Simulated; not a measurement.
# V2H4Mo, PBEsol +U: a self-consistent calculation at fixed positions

Program: an electronic-structure code (development build), plane waves with its own PAW datasets. The cell is a crystal's, with a point defect. It was generated, and needn't be a real material.

## Input

Lengths are in Å, energies in eV and positions fractional. Keys for the starting density, mixing and convergence are left out.

```yaml
crystal:
  lattice:
    - [-4.477974, 2.317365, 2.400962]
    - [2.265723, 0.093344, 2.36109]
    - [2.310828, 2.412807, 0.04824]
  atoms:
    - { symbol: V, position: [0.005684, 0.970536, 0.019547], spin: 2.0 }
    - { symbol: V, position: [0.485438, 0.476237, 0.54524], spin: 2.0 }
    - { symbol: H, position: [0.134391, 0.334538, 0.426699] }
    - { symbol: H, position: [0.62864, 0.86137, 0.889914] }
    - { symbol: H, position: [0.385803, 0.157838, 0.123817] }
    - { symbol: H, position: [0.880515, 0.632551, 0.612127] }
    - { symbol: Mo, position: [0.733713, 0.327113, 0.215481], spin: 2.0 }
kpoints:
  mp_grid: { grid: [4, 6, 6], shift: [0.5, 0.5, 0.5] }
magnetization:
  spin_polarized: true
scf:
  occupations: { method: cold, width: 0.0108 }
  lower_state_search: "off"
hamiltonian:
  pseudopotentials: { kind: paw }
  xc: pbesol
  hubbard:
    projectors: all-electron-ortho-atomic
    sites:
      - { species: Mo, l: d, u_eff: 3.58 }
      - { species: V, l: d, u_eff: 1.23 }
total_charge: -1
basis:
  ecutwfc: 420
```

## Result

- Free energy: -10702.6496 eV per cell, -1528.9499 eV per atom (its zero depends on the PAW datasets)
- Energy extrapolated to zero smearing: -10702.6496 eV per cell
- Valence electrons: 45
- k-points at the start of the run: 72
- Spin: collinear
- Total spin moment of the cell: about 1.6 μB

Electrons near each atom are the smooth valence density's integral over a sphere (radii in Å: V 1.40, H 0.66, Mo 1.40). The spheres may overlap, only waves up to 11 Å⁻¹ are summed, and the values aren't ionic charges. The spin moments are the program's own, from other spheres that don't overlap.

| Atom | Electrons | Spin moment, μB |
|---|---|---|
| V 1 | 13.13 | 0.67 |
| V 2 | 13.37 | 0.61 |
| H 3 | 0.70 | 0.00 |
| H 4 | 0.79 | 0.00 |
| H 5 | 0.74 | 0.00 |
| H 6 | 0.73 | 0.00 |
| Mo 7 | 14.31 | -0.07 |

Long-wave Fourier components of the smooth valence density, as its integral over the cell times exp(-iG·r), in electrons:

| h k l | d, Å | Re | Im |
|---|---|---|---|
| 1 0 0 | 5.365 | -1.19 | 10.1 |
| 0 0 1 | 2.840 | 1.80 | -5.88 |
| 0 1 0 | 2.794 | -3.56 | -6.31 |
| 1 -1 -1 | 2.789 | 2.93 | -9.32 |
| 0 1 1 | 2.760 | 8.75 | 1.39 |
| 1 0 -1 | 2.688 | 7.63 | 4.36 |
| 2 0 0 | 2.682 | 8.54 | -0.58 |
| 1 -1 0 | 2.618 | 9.67 | -5.97 |
| 1 0 1 | 2.363 | 17.1 | -0.29 |
| 1 1 0 | 2.358 | 16.9 | 0.56 |
| 2 -1 -1 | 2.262 | 15.7 | 3.80 |
| 1 1 1 | 2.217 | -0.76 | -4.63 |
| 2 0 -1 | 2.121 | 0.47 | -7.19 |
| 2 -1 0 | 2.071 | 2.89 | -5.34 |

This state isn't known to be the ground state.
